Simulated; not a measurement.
# CoCr, revPBE with spin-orbit coupling: a self-consistent calculation at fixed positions

Program: an electronic-structure code (development build), plane waves with its own PAW datasets. The cell is a known structure type with other elements put in, at an estimated volume, with no exact symmetry. It was generated, and needn't be a real material.

## Input

Lengths are in Å, energies in eV and positions fractional. Keys for the starting density, mixing and convergence are left out.

```yaml
crystal:
  lattice:
    - [2.49251629, 0.02447137, -0.01064242]
    - [0.00050345, 2.4874463, 0.02353538]
    - [0.05314295, -0.02147454, 3.69354438]
  atoms:
    - { symbol: Co, position: [0.978310281, 0.998161585, 0.018392923], spin: 2.59, spin_axis: [-0.96887, 0.2039, 0.14043] }
    - { symbol: Cr, position: [0.491178585, 0.495609786, 0.520249317], spin: 2.59, spin_axis: [0.46855, -0.643, 0.60582] }
kpoints:
  mp_grid: { grid: [7, 7, 5], shift: [0.0, 0.5, 0.0] }
magnetization:
  noncollinear: true
  spin_orbit: true
scf:
  occupations: { method: fermi_dirac }
hamiltonian:
  pseudopotentials: { kind: paw_fr }
  xc: revpbe
basis:
  ecutwfc: 420
```

## Result

The moments were held by a constraint that the input above leaves out: spin_locking {"lock_directions": true}.

- Free energy: -8510.8410 eV per cell, -4255.4205 eV per atom (its zero depends on the PAW datasets)
- Energy extrapolated to zero smearing: -8510.8040 eV per cell
- Valence electrons: 31
- k-points at the start of the run: 245
- Spin: spinor wavefunctions, with every site's spin moment under 0.01 μB

Electrons near each atom are the smooth valence density's integral over a sphere (radii in Å: Co 1.39, Cr 1.40). The spheres may overlap, only waves up to 11 Å⁻¹ are summed, and the values aren't ionic charges.

| Atom | Electrons |
|---|---|
| Co 1 | 17.10 |
| Cr 2 | 13.85 |

Long-wave Fourier components of the smooth valence density, as the integral over the cell of the density times exp(-iG·r), in electrons:

| h k l | d, Å | Re | Im |
|---|---|---|---|
| 0 0 1 | 3.694 | 3.22 | -0.25 |
| 1 0 0 | 2.492 | 3.08 | 1.09 |
| 0 1 0 | 2.487 | 3.18 | -0.09 |
| 1 0 1 | 2.076 | 16.6 | -0.28 |
| 0 1 1 | 2.067 | 16.4 | -1.69 |
| 0 1 -1 | 2.060 | 16.3 | 2.27 |
| 1 0 -1 | 2.057 | 16.0 | 3.65 |
| 0 0 2 | 1.847 | 14.4 | -3.53 |
| 1 1 0 | 1.770 | 14.0 | 1.72 |
| 1 -1 0 | 1.752 | 13.9 | 1.20 |
| 1 1 1 | 1.602 | 2.72 | 0.46 |
| 1 1 -1 | 1.590 | 2.56 | 0.96 |
| 1 -1 1 | 1.586 | 2.73 | 0.55 |
| 1 -1 -1 | 1.580 | 2.54 | 1.04 |
